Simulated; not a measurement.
# ZrGaNi2, PBE: a self-consistent calculation at fixed positions

Program: an electronic-structure code (development build), plane waves with its own PAW datasets. The cell matches entry 1522464 of the Crystallography Open Database, at 1.047 times its volume per atom.

## Input

Lengths are in Å, energies in eV and positions fractional. Keys for the starting density, mixing and convergence are left out.

```yaml
crystal:
  lattice:
    - [0.0, 3.098452, 3.098452]
    - [3.098452, 0.0, 3.098452]
    - [3.098452, 3.098452, 0.0]
  atoms:
    - { symbol: Zr, position: [0.5, 0.5, 0.5] }
    - { symbol: Ga, position: [0.0, 0.0, 0.0] }
    - { symbol: Ni, position: [0.25, 0.25, 0.25] }
    - { symbol: Ni, position: [0.75, 0.75, 0.75] }
kpoints:
  mp_grid: { grid: [5, 5, 5], shift: [0.0, 0.0, 0.0] }
magnetization:
  spin_polarized: false
scf:
  occupations: { method: fermi_dirac }
  lower_state_search: "off"
hamiltonian:
  pseudopotentials: { kind: paw }
  xc: pbe
basis:
  ecutwfc: 420
```

## Result

- Free energy: -19648.4666 eV per cell, -4912.1167 eV per atom (its zero depends on the PAW datasets)
- Energy extrapolated to zero smearing: -19648.4092 eV per cell
- Valence electrons: 61
- k-points at the start of the run: 10
- Spin: not polarised

Electrons near each atom are the smooth valence density's integral over a sphere (radii in Å: Zr 1.40, Ga 1.40, Ni 1.38). The spheres may overlap, only waves up to 11 Å⁻¹ are summed, and the values aren't ionic charges.

| Atom | Electrons |
|---|---|
| Zr 1 | 10.07 |
| Ga 2 | 12.09 |
| Ni 3 | 17.71 |
| Ni 4 | 17.71 |

Long-wave Fourier components of the smooth valence density, as its integral over the cell times exp(-iG·r), in electrons:

| h k l | d, Å | Re | Im |
|---|---|---|---|
| 0 0 1 | 3.578 | 2.83 | 0.00 |
| 0 1 0 | 3.578 | 2.83 | 0.00 |
| 1 0 0 | 3.578 | 2.83 | 0.00 |
| 1 1 1 | 3.578 | 2.83 | 0.00 |
| 0 1 1 | 3.099 | -12.3 | 0.00 |
| 1 0 1 | 3.099 | -12.3 | 0.00 |
| 1 1 0 | 3.099 | -12.3 | 0.00 |
| 0 1 -1 | 2.191 | 33.6 | 0.00 |
| 1 0 -1 | 2.191 | 33.6 | 0.00 |
| 1 1 2 | 2.191 | 33.6 | 0.00 |
| 1 2 1 | 2.191 | 33.6 | 0.00 |
| 1 -1 0 | 2.191 | 33.6 | 0.00 |
| 2 1 1 | 2.191 | 33.6 | 0.00 |
| 0 1 2 | 1.868 | 3.83 | 0.00 |

This state isn't known to be the ground state.
